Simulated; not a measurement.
# Pd4Sc4, r2SCAN: a self-consistent calculation at fixed positions

Program: an electronic-structure code (development build), plane waves with its own PAW datasets. The cell is a known structure type with other elements put in, then strained and with its atoms displaced. It was generated, and needn't be a real material.

## Input

Lengths are in Å, energies in eV and positions fractional. Keys for the starting density, mixing and convergence are left out.

```yaml
crystal:
  lattice:
    - [6.884823, 0.042959, -0.0242]
    - [0.027781, 4.215948, 0.012128]
    - [-0.019478, 0.015095, 5.603122]
  atoms:
    - { symbol: Pd, position: [0.038561, 0.205799, 0.648886] }
    - { symbol: Pd, position: [0.415633, 0.817791, 0.112862] }
    - { symbol: Pd, position: [0.544101, 0.228496, 0.778258] }
    - { symbol: Pd, position: [0.941585, 0.747016, 0.302314] }
    - { symbol: Sc, position: [0.172533, 0.252066, 0.210335] }
    - { symbol: Sc, position: [0.327351, 0.732228, 0.627116] }
    - { symbol: Sc, position: [0.636778, 0.199414, 0.331699] }
    - { symbol: Sc, position: [0.824567, 0.771799, 0.843575] }
kpoints:
  mp_grid: { grid: [3, 4, 3], shift: [0.5, 0.0, 0.0] }
magnetization:
  spin_polarized: false
scf:
  occupations: { method: fermi_dirac }
  lower_state_search: "off"
hamiltonian:
  pseudopotentials: { kind: paw }
  xc: r2scan
basis:
  ecutwfc: 500
```

## Result

- Free energy: -36510.7928 eV per cell, -4563.8491 eV per atom (its zero depends on the PAW datasets)
- Energy extrapolated to zero smearing: -36510.6880 eV per cell
- Valence electrons: 116
- k-points at the start of the run: 19
- Spin: not polarised

Electrons near each atom are the smooth valence density's integral over a sphere (radii in Å: Pd 1.40, Sc 1.40). The spheres may overlap, only waves up to 11 Å⁻¹ are summed, and the values aren't ionic charges.

| Atom | Electrons |
|---|---|
| Pd 1 | 17.36 |
| Pd 2 | 17.43 |
| Pd 3 | 17.40 |
| Pd 4 | 17.37 |
| Sc 5 | 9.57 |
| Sc 6 | 9.46 |
| Sc 7 | 9.47 |
| Sc 8 | 9.42 |

Long-wave Fourier components of the smooth valence density, as its integral over the cell times exp(-iG·r), in electrons:

| h k l | d, Å | Re | Im |
|---|---|---|---|
| 1 0 0 | 6.884 | -0.62 | -3.02 |
| 0 0 1 | 5.603 | -3.24 | 0.36 |
| 1 0 -1 | 4.361 | -13.1 | 5.58 |
| 1 0 1 | 4.331 | -19.9 | -6.08 |
| 0 1 0 | 4.216 | 14.2 | -0.34 |
| 1 1 0 | 3.616 | -3.22 | 3.27 |
| 1 -1 0 | 3.575 | -4.48 | -3.10 |
| 2 0 0 | 3.442 | 25.2 | 5.79 |
| 0 1 1 | 3.378 | 21.3 | 10.0 |
| 0 1 -1 | 3.360 | -16.7 | 10.5 |
| 1 1 1 | 3.040 | -6.35 | 4.80 |
| 1 1 -1 | 3.037 | -8.89 | -11.0 |
| 1 -1 -1 | 3.025 | 1.92 | -4.39 |
| 1 -1 1 | 3.002 | -5.39 | 2.50 |

This state isn't known to be the ground state.
